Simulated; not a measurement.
# BrNC7H4, PBE: a self-consistent calculation at fixed positions

Program: an electronic-structure code (development build), plane waves with its own PAW datasets. The cell comes from a database entry, at a slightly scaled volume.

## Input

Lengths are in Å, energies in eV and positions fractional. Keys for the starting density, mixing and convergence are left out.

```yaml
crystal:
  lattice:
    - [4.7646, 4.276565, 0.0]
    - [4.7646, -4.276565, 0.0]
    - [0.022448, 0.0, -4.135707]
  atoms:
    - { symbol: Br, position: [0.26089, 0.26089, 0.99409] }
    - { symbol: "N", position: [0.5916, 0.5916, 0.19] }
    - { symbol: C, position: [0.0819, 0.0819, 0.793] }
    - { symbol: C, position: [0.1609, 0.8791, 0.716] }
    - { symbol: C, position: [0.8791, 0.1609, 0.716] }
    - { symbol: H, position: [0.318539, 0.820523, 0.780262] }
    - { symbol: H, position: [0.820523, 0.318539, 0.780262] }
    - { symbol: C, position: [0.035, 0.753, 0.554] }
    - { symbol: C, position: [0.753, 0.035, 0.554] }
    - { symbol: H, position: [0.09468, 0.595616, 0.490026] }
    - { symbol: H, position: [0.595616, 0.09468, 0.490026] }
    - { symbol: C, position: [0.8303, 0.8303, 0.475] }
    - { symbol: C, position: [0.6969, 0.6969, 0.313] }
kpoints:
  mp_grid: { grid: [3, 3, 4], shift: [0.0, 0.0, 0.5] }
magnetization:
  spin_polarized: false
scf:
  occupations: { method: fermi_dirac }
  lower_state_search: "off"
hamiltonian:
  pseudopotentials: { kind: paw }
  xc: pbe
basis:
  ecutwfc: 420
```

## Result

- Free energy: -4985.8809 eV per cell, -383.5293 eV per atom (its zero depends on the PAW datasets)
- Energy extrapolated to zero smearing: -4985.8809 eV per cell
- Valence electrons: 44
- k-points at the start of the run: 12
- Spin: not polarised

Electrons near each atom are the smooth valence density's integral over a sphere (radii in Å: Br 1.40, N 1.02, C 1.06, H 0.66). The spheres may overlap, only waves up to 11 Å⁻¹ are summed, and the values aren't ionic charges.

| Atom | Electrons |
|---|---|
| Br 1 | 6.21 |
| N 2 | 5.34 |
| C 3 | 4.58 |
| C 4 | 4.77 |
| C 5 | 4.77 |
| H 6 | 0.89 |
| H 7 | 0.89 |
| C 8 | 4.74 |
| C 9 | 4.74 |
| H 10 | 0.89 |
| H 11 | 0.89 |
| C 12 | 4.84 |
| C 13 | 5.05 |

Long-wave Fourier components of the smooth valence density, as its integral over the cell times exp(-iG·r), in electrons:

| h k l | d, Å | Re | Im |
|---|---|---|---|
| 0 1 0 | 6.365 | 7.26 | 3.60 |
| 1 0 0 | 6.365 | 7.26 | 3.60 |
| 1 1 0 | 4.764 | 2.69 | -0.28 |
| 1 -1 0 | 4.277 | 12.0 | 0.00 |
| 0 0 1 | 4.136 | -5.49 | 5.29 |
| 0 1 1 | 3.474 | 0.59 | 1.62 |
| 1 0 1 | 3.474 | 0.59 | 1.62 |
| 0 1 -1 | 3.462 | -10.5 | -17.9 |
| 1 0 -1 | 3.462 | -10.5 | -17.9 |
| 0 2 0 | 3.183 | -5.12 | -5.25 |
| 2 0 0 | 3.183 | -5.12 | -5.25 |
| 1 1 1 | 3.132 | -3.17 | -0.87 |
| 1 1 -1 | 3.115 | -0.17 | -15.7 |
| 1 2 0 | 2.978 | 2.21 | 4.13 |

This state isn't known to be the ground state.
